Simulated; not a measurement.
# Ge2Co2Nd2, PBE: a self-consistent calculation at fixed positions

Program: an electronic-structure code (development build), plane waves with its own PAW datasets. The cell is a crystal's, with a point defect. It was generated, and needn't be a real material.

## Input

Lengths are in Å, energies in eV and positions fractional. Keys for the starting density, mixing and convergence are left out.

```yaml
crystal:
  lattice:
    - [4.236084, -0.043316, 0.020082]
    - [-0.043316, 4.111508, -0.076435]
    - [0.032912, -0.125268, 7.118196]
  atoms:
    - { symbol: Ge, position: [0.984317, 0.476869, 0.772297] }
    - { symbol: Co, position: [0.546204, 0.012207, 0.188827] }
    - { symbol: Nd, position: [0.956111, 0.44232, 0.265073] }
    - { symbol: Nd, position: [0.539062, 0.978283, 0.671704] }
    - { symbol: Ge, position: [0.064855, 0.001699, 0.986652] }
    - { symbol: Co, position: [0.521905, 0.603545, 0.057724] }
kpoints:
  mp_grid: { grid: [4, 5, 3], shift: [0.0, 0.5, 0.0] }
magnetization:
  spin_polarized: false
scf:
  occupations: { method: fermi_dirac }
  lower_state_search: "off"
hamiltonian:
  pseudopotentials: { kind: paw }
  xc: pbe
basis:
  ecutwfc: 420
```

## Result

- Free energy: -33501.2253 eV per cell, -5583.5376 eV per atom (its zero depends on the PAW datasets)
- Energy extrapolated to zero smearing: -33500.6602 eV per cell
- Valence electrons: 90
- k-points at the start of the run: 31
- Spin: not polarised

Electrons near each atom are the smooth valence density's integral over a sphere (radii in Å: Ge 1.40, Co 1.39, Nd 1.40). The spheres may overlap, only waves up to 11 Å⁻¹ are summed, and the values aren't ionic charges.

| Atom | Electrons |
|---|---|
| Ge 1 | 13.05 |
| Co 2 | 17.39 |
| Nd 3 | 11.82 |
| Nd 4 | 11.57 |
| Ge 5 | 13.24 |
| Co 6 | 17.35 |

Long-wave Fourier components of the smooth valence density, as the integral over the cell of the density times exp(-iG·r), in electrons:

| h k l | d, Å | Re | Im |
|---|---|---|---|
| 0 0 1 | 7.114 | 28.9 | -8.07 |
| 1 0 0 | 4.235 | -6.56 | 7.55 |
| 0 1 0 | 4.109 | 3.48 | 3.82 |
| 1 0 1 | 3.653 | 0.69 | 11.8 |
| 1 0 -1 | 3.625 | -7.53 | -15.7 |
| 0 1 -1 | 3.615 | 1.32 | 10.7 |
| 0 0 2 | 3.557 | -11.8 | -19.0 |
| 0 1 1 | 3.504 | 0.79 | 2.63 |
| 1 -1 0 | 2.980 | -14.5 | 8.59 |
| 1 1 0 | 2.919 | -14.6 | -13.7 |
| 1 -1 1 | 2.781 | 18.8 | 1.72 |
| 0 1 -2 | 2.739 | -1.37 | 17.4 |
| 1 0 2 | 2.736 | 1.33 | 17.3 |
| 1 1 -1 | 2.720 | 14.4 | -9.16 |

This state isn't known to be the ground state. Spin polarisation was switched off, and a magnetic state may lie much lower.
